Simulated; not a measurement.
# AuMn, PBE0: a self-consistent calculation at fixed positions

Program: an electronic-structure code (development build), plane waves with its own PAW datasets. The cell is a known structure type with other elements put in, at an estimated volume. It was generated, and needn't be a real material.

## Input

Lengths are in Å, energies in eV and positions fractional. Keys for the starting density, mixing and convergence are left out.

```yaml
crystal:
  lattice:
    - [3.2222, 0.0, 0.0]
    - [0.0, 3.2222, 0.0]
    - [0.0, 0.0, 3.2222]
  atoms:
    - { symbol: Au, position: [0.0, 0.0, 0.0] }
    - { symbol: Mn, position: [0.5, 0.5, 0.5] }
kpoints:
  mp_grid: { grid: [4, 4, 4], shift: [0, 0, 0] }
magnetization:
  spin_polarized: false
scf:
  occupations: { method: fermi_dirac }
hamiltonian:
  pseudopotentials: { kind: paw }
  xc: pbe0
basis:
  ecutwfc: 420
```

## Result

The hybrid ran on the mesh above. Its free energy and density were then corrected to a 6×6×6 mesh, by adding the change that a PBE run showed between the two meshes.

- Free energy: -17043.9103 eV per cell, -8521.9552 eV per atom (its zero depends on the PAW datasets)
- Valence electrons: 34
- k-points at the start of the run: 10
- Spin: not polarised

Electrons near each atom are the smooth valence density's integral over a sphere (radii in Å: Au 1.40, Mn 1.40). The spheres may overlap, only waves up to 11 Å⁻¹ are summed, and the values aren't ionic charges.

| Atom | Electrons |
|---|---|
| Au 1 | 17.91 |
| Mn 2 | 14.10 |

Long-wave Fourier components of the smooth valence density, as its integral over the cell times exp(-iG·r), in electrons:

| h k l | d, Å | Re | Im |
|---|---|---|---|
| 0 0 1 | 3.222 | 1.67 | 0.00 |
| 0 1 0 | 3.222 | 1.67 | 0.00 |
| 1 0 0 | 3.222 | 1.67 | 0.00 |
| 0 1 1 | 2.278 | 17.0 | 0.00 |
| 0 1 -1 | 2.278 | 17.0 | 0.00 |
| 1 0 1 | 2.278 | 17.0 | 0.00 |
| 1 0 -1 | 2.278 | 17.0 | 0.00 |
| 1 1 0 | 2.278 | 17.0 | 0.00 |
| 1 -1 0 | 2.278 | 17.0 | 0.00 |
| 1 1 1 | 1.860 | -0.72 | 0.00 |
| 1 1 -1 | 1.860 | -0.72 | 0.00 |
| 1 -1 1 | 1.860 | -0.72 | 0.00 |
| 1 -1 -1 | 1.860 | -0.72 | 0.00 |
| 0 0 2 | 1.611 | 10.5 | 0.00 |

A later search on this cell and these settings reached a state 145 meV per atom lower, so the state above isn't the ground state.
